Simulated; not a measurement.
# V4N4, PBE with spin-orbit coupling: a self-consistent calculation at fixed positions

Program: an electronic-structure code (development build), plane waves with its own PAW datasets. The cell is a known structure type with other elements put in, at an estimated volume. It was generated, and needn't be a real material.

## Input

Lengths are in Å, energies in eV and positions fractional. Keys for the starting density, mixing and convergence are left out.

```yaml
crystal:
  lattice:
    - [0.0, 5.164202, 0.0]
    - [-1.490777, 2.582101, 4.849934]
    - [1.490777, 2.582101, 4.849934]
  atoms:
    - { symbol: V, position: [0.166665, 0.499995, 0.500005], spin: 2, spin_axis: [0.26186, 0.45355, 0.8519] }
    - { symbol: V, position: [0.666665, 0.999995, 5.0e-06], spin: 2, spin_axis: [0.26186, 0.45355, 0.8519] }
    - { symbol: V, position: [0.083335, 0.249995, 0.250005], spin: 2, spin_axis: [0.26186, 0.45355, 0.8519] }
    - { symbol: V, position: [0.583335, 0.749995, 0.750005], spin: 2, spin_axis: [0.26186, 0.45355, 0.8519] }
    - { symbol: "N", position: [0.479165, 0.187495, 0.187505] }
    - { symbol: "N", position: [0.979165, 0.687495, 0.687505] }
    - { symbol: "N", position: [0.395835, 0.937495, 0.937505] }
    - { symbol: "N", position: [0.895835, 0.437495, 0.437505] }
kpoints:
  mp_grid: { grid: [4, 6, 6], shift: [0.5, 0.0, 0.0] }
magnetization:
  noncollinear: true
  spin_orbit: true
scf:
  occupations: { method: fermi_dirac, width: 0.0207 }
hamiltonian:
  pseudopotentials: { kind: paw_fr }
  xc: pbe
basis:
  ecutwfc: 420
```

## Result

- Free energy: -13190.4534 eV per cell, -1648.8067 eV per atom (its zero depends on the PAW datasets)
- Energy extrapolated to zero smearing: -13190.4490 eV per cell
- Valence electrons: 72
- k-points at the start of the run: 144
- Spin: spinor wavefunctions, with every site's spin moment under 0.01 μB

Electrons near each atom are the smooth valence density's integral over a sphere (radii in Å: V 1.40, N 1.02). The spheres may overlap, only waves up to 11 Å⁻¹ are summed, and the values aren't ionic charges.

| Atom | Electrons |
|---|---|
| V 1 | 13.98 |
| V 2 | 13.98 |
| V 3 | 13.98 |
| V 4 | 13.98 |
| N 5 | 5.37 |
| N 6 | 5.37 |
| N 7 | 5.37 |
| N 8 | 5.37 |

Long-wave Fourier components of the smooth valence density, as its integral over the cell times exp(-iG·r), in electrons:

| h k l | d, Å | Re | Im |
|---|---|---|---|
| 1 0 1 | 2.582 | -20.9 | 0.00 |
| 1 1 0 | 2.582 | -20.9 | 0.00 |
| 2 1 1 | 2.582 | -20.9 | 0.00 |
| 0 2 2 | 2.425 | 28.1 | 11.3 |
| 1 0 -1 | 2.279 | -6.41 | 16.5 |
| 1 1 2 | 2.279 | 6.41 | 16.5 |
| 1 2 1 | 2.279 | 6.41 | 16.5 |
| 1 -1 0 | 2.279 | -6.41 | 16.5 |
| 2 0 0 | 2.279 | 6.41 | -16.5 |
| 2 2 2 | 2.279 | -6.41 | -16.5 |
| 1 2 3 | 1.768 | -9.77 | -3.31 |
| 1 3 2 | 1.768 | -9.77 | -3.31 |
| 1 -2 -1 | 1.768 | -9.77 | 3.31 |
| 1 -1 -2 | 1.768 | -9.77 | 3.31 |

This state isn't known to be the ground state.
